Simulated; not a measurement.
# Mg3Au3Lu3, a composed functional: a self-consistent calculation at fixed positions

Program: an electronic-structure code (development build), plane waves with its own PAW datasets. The cell is a known structure type with other elements put in, then strained and with its atoms displaced. It was generated, and needn't be a real material.

## Input

Lengths are in Å, energies in eV and positions fractional. Keys for the starting density, mixing and convergence are left out.

```yaml
crystal:
  lattice:
    - [3.658164, 6.253137, 0.000112]
    - [-3.637899, 6.241437, 0.004565]
    - [-0.00243, 0.001473, 3.967956]
  atoms:
    - { symbol: Mg, position: [0.767918, 0.220707, 0.558884] }
    - { symbol: Mg, position: [0.261339, 0.989871, 0.495646] }
    - { symbol: Mg, position: [0.010586, 0.705706, 0.469806] }
    - { symbol: Au, position: [0.049236, 0.989488, 0.995302] }
    - { symbol: Au, position: [0.301883, 0.300624, 0.519128] }
    - { symbol: Au, position: [0.678739, 0.692823, 0.518393] }
    - { symbol: Lu, position: [0.405742, 0.654805, 0.012105] }
    - { symbol: Lu, position: [0.534559, 0.052178, 0.957151] }
    - { symbol: Lu, position: [0.003238, 0.377283, 0.099053] }
kpoints:
  mp_grid: { grid: [2, 2, 3], shift: [0, 0, 0] }
magnetization:
  spin_polarized: false
scf:
  occupations: { method: methfessel_paxton, width: 0.1774 }
hamiltonian:
  pseudopotentials: { kind: paw }
  xc:
    exchange: pbe
    correlation: pbe
    exx: { coeff: 0.192, omega: 0.32 }
basis:
  ecutwfc: 420
```

## Result

The hybrid ran on the mesh above. Its free energy and density were then corrected to a 3×3×5 mesh, by adding the change that a PBE run showed between the two meshes.

- Free energy: -89424.9429 eV per cell, -9936.1048 eV per atom (its zero depends on the PAW datasets)
- Valence electrons: 162
- k-points at the start of the run: 8
- Spin: not polarised

Electrons near each atom are the smooth valence density's integral over a sphere (radii in Å: Mg 1.40, Au 1.40, Lu 1.40). The spheres may overlap, only waves up to 11 Å⁻¹ are summed, and the values aren't ionic charges.

| Atom | Electrons |
|---|---|
| Mg 1 | 9.10 |
| Mg 2 | 9.72 |
| Mg 3 | 9.23 |
| Au 4 | 18.25 |
| Au 5 | 18.28 |
| Au 6 | 18.08 |
| Lu 7 | 22.98 |
| Lu 8 | 23.05 |
| Lu 9 | 23.08 |

Long-wave Fourier components of the smooth valence density, as its integral over the cell times exp(-iG·r), in electrons:

| h k l | d, Å | Re | Im |
|---|---|---|---|
| 1 0 0 | 6.309 | -5.39 | -14.8 |
| 0 1 0 | 6.292 | 6.36 | -3.07 |
| 1 1 0 | 6.247 | -16.6 | -17.8 |
| 0 0 1 | 3.968 | 17.2 | -2.79 |
| 1 -1 0 | 3.648 | -3.37 | 13.7 |
| 2 1 0 | 3.622 | 8.10 | -17.4 |
| 1 2 0 | 3.612 | 17.1 | 33.1 |
| 1 0 -1 | 3.360 | 1.62 | 7.09 |
| 0 1 1 | 3.358 | 9.71 | 12.4 |
| 1 0 1 | 3.358 | -7.93 | -25.1 |
| 0 1 -1 | 3.354 | 10.9 | -13.7 |
| 1 1 1 | 3.351 | 8.10 | -5.99 |
| 1 1 -1 | 3.348 | 26.2 | -12.9 |
| 2 0 0 | 3.155 | 25.7 | 0.65 |

This state isn't known to be the ground state.
